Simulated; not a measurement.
# WCl6, PBE: a self-consistent calculation at fixed positions

Program: an electronic-structure code (development build), plane waves with its own PAW datasets. The cell is strained, with displaced atoms. It was generated, and needn't be a real material.

## Input

Lengths are in Å, energies in eV and positions fractional. Keys for the starting density, mixing and convergence are left out.

```yaml
crystal:
  lattice:
    - [3.180687, 5.274631, -0.276137]
    - [-2.934622, 5.132566, 0.107636]
    - [-3.367134, 1.57465, 5.711994]
  atoms:
    - { symbol: W, position: [0.999312, 0.007772, 0.993722] }
    - { symbol: Cl, position: [0.379177, 0.826613, 0.238557] }
    - { symbol: Cl, position: [0.784189, 0.135657, 0.246648] }
    - { symbol: Cl, position: [0.077162, 0.552171, 0.23673] }
    - { symbol: Cl, position: [0.629797, 0.154573, 0.763903] }
    - { symbol: Cl, position: [0.205484, 0.879488, 0.755995] }
    - { symbol: Cl, position: [0.911884, 0.454653, 0.752083] }
kpoints:
  mp_grid: { grid: [4, 4, 3], shift: [0.5, 0.5, 0.0] }
magnetization:
  spin_polarized: false
scf:
  occupations: { method: cold, width: 0.028 }
  lower_state_search: "off"
hamiltonian:
  pseudopotentials: { kind: paw }
  xc: pbe
basis:
  ecutwfc: 420
```

## Result

- Free energy: -16866.2192 eV per cell, -2409.4599 eV per atom (its zero depends on the PAW datasets)
- Energy extrapolated to zero smearing: -16866.2192 eV per cell
- Valence electrons: 56
- k-points at the start of the run: 24
- Spin: not polarised

Electrons near each atom are the smooth valence density's integral over a sphere (radii in Å: W 1.40, Cl 1.28). The spheres may overlap, only waves up to 11 Å⁻¹ are summed, and the values aren't ionic charges.

| Atom | Electrons |
|---|---|
| W 1 | 13.14 |
| Cl 2 | 6.36 |
| Cl 3 | 6.20 |
| Cl 4 | 6.35 |
| Cl 5 | 6.38 |
| Cl 6 | 6.24 |
| Cl 7 | 6.40 |

Long-wave Fourier components of the smooth valence density, as its integral over the cell times exp(-iG·r), in electrons:

| h k l | d, Å | Re | Im |
|---|---|---|---|
| 0 0 1 | 5.514 | 12.9 | 0.38 |
| 0 1 1 | 5.048 | 15.4 | 0.89 |
| 1 1 0 | 4.999 | 15.4 | -0.59 |
| 1 0 0 | 4.914 | 14.9 | 0.68 |
| 1 0 -1 | 4.768 | 12.6 | -0.90 |
| 1 1 1 | 4.347 | 12.6 | -0.05 |
| 0 1 0 | 4.201 | 12.1 | -0.32 |
| 0 1 2 | 3.378 | 6.95 | 0.92 |
| 1 1 -1 | 3.281 | 5.74 | -0.24 |
| 1 0 1 | 3.091 | 5.61 | 0.47 |
| 2 1 0 | 3.068 | -2.31 | -0.41 |
| 1 -1 -1 | 3.037 | -2.83 | -0.34 |
| 1 0 -2 | 2.984 | 4.89 | -0.55 |
| 1 2 1 | 2.955 | -2.07 | -0.55 |

This state isn't known to be the ground state.
